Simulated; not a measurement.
# Y2O4Cu2, PBE: a self-consistent calculation at fixed positions

Program: an electronic-structure code (development build), plane waves with its own PAW datasets. The cell matches entry 1531596 of the Crystallography Open Database, at 0.962 times its volume per atom.

## Input

Lengths are in Å, energies in eV and positions fractional. Keys for the starting density, mixing and convergence are left out.

```yaml
crystal:
  lattice:
    - [3.49372058, 0.0, 0.0]
    - [-1.74686029, 3.02564673, 0.0]
    - [0.0, 0.0, 11.25805968]
  atoms:
    - { symbol: "Y", position: [0.0, 0.0, 0.0] }
    - { symbol: "Y", position: [0.0, 0.0, 0.5] }
    - { symbol: O, position: [0.3333, 0.6667, 0.0905] }
    - { symbol: O, position: [0.6666, 0.3333, 0.5905] }
    - { symbol: O, position: [0.3333, 0.6667, 0.4095] }
    - { symbol: O, position: [0.6667, 0.3334, 0.9095] }
    - { symbol: Cu, position: [0.3333, 0.6667, 0.25] }
    - { symbol: Cu, position: [0.6666, 0.3333, 0.75] }
kpoints:
  mp_grid: { grid: [6, 6, 2], shift: [0.0, 0.0, 0.0] }
magnetization:
  spin_polarized: false
scf:
  occupations: { method: fermi_dirac, width: 0.1162 }
  lower_state_search: "off"
hamiltonian:
  pseudopotentials: { kind: paw }
  xc: pbe
basis:
  ecutwfc: 420
```

## Result

- Free energy: -23226.5312 eV per cell, -2903.3164 eV per atom (its zero depends on the PAW datasets)
- Energy extrapolated to zero smearing: -23226.5312 eV per cell
- Valence electrons: 84
- k-points at the start of the run: 40
- Spin: not polarised

Electrons near each atom are the smooth valence density's integral over a sphere (radii in Å: Y 1.40, O 0.95, Cu 1.40). The spheres may overlap, only waves up to 11 Å⁻¹ are summed, and the values aren't ionic charges.

| Atom | Electrons |
|---|---|
| Y 1 | 9.11 |
| Y 2 | 9.11 |
| O 3 | 5.79 |
| O 4 | 5.79 |
| O 5 | 5.79 |
| O 6 | 5.79 |
| Cu 7 | 19.13 |
| Cu 8 | 19.13 |

Long-wave Fourier components of the smooth valence density, as its integral over the cell times exp(-iG·r), in electrons:

| h k l | d, Å | Re | Im |
|---|---|---|---|
| 0 0 2 | 5.629 | -8.39 | 0.00 |
| 1 0 0 | 3.026 | -13.1 | -0.01 |
| 1 -1 0 | 3.026 | -13.1 | -0.01 |
| 0 1 0 | 3.026 | -13.1 | 0.00 |
| 1 0 1 | 2.922 | -33.1 | -0.01 |
| 1 0 -1 | 2.922 | 33.1 | 0.01 |
| 1 -1 1 | 2.922 | 33.1 | 0.01 |
| 1 -1 -1 | 2.922 | -33.1 | -0.01 |
| 0 1 1 | 2.922 | 33.1 | 0.00 |
| 0 1 -1 | 2.922 | -33.1 | 0.00 |
| 0 0 4 | 2.814 | 27.1 | 0.00 |
| 1 0 2 | 2.665 | 19.4 | 0.01 |
| 1 0 -2 | 2.665 | 19.4 | 0.00 |
| 1 -1 2 | 2.665 | 19.4 | 0.00 |

This state isn't known to be the ground state.
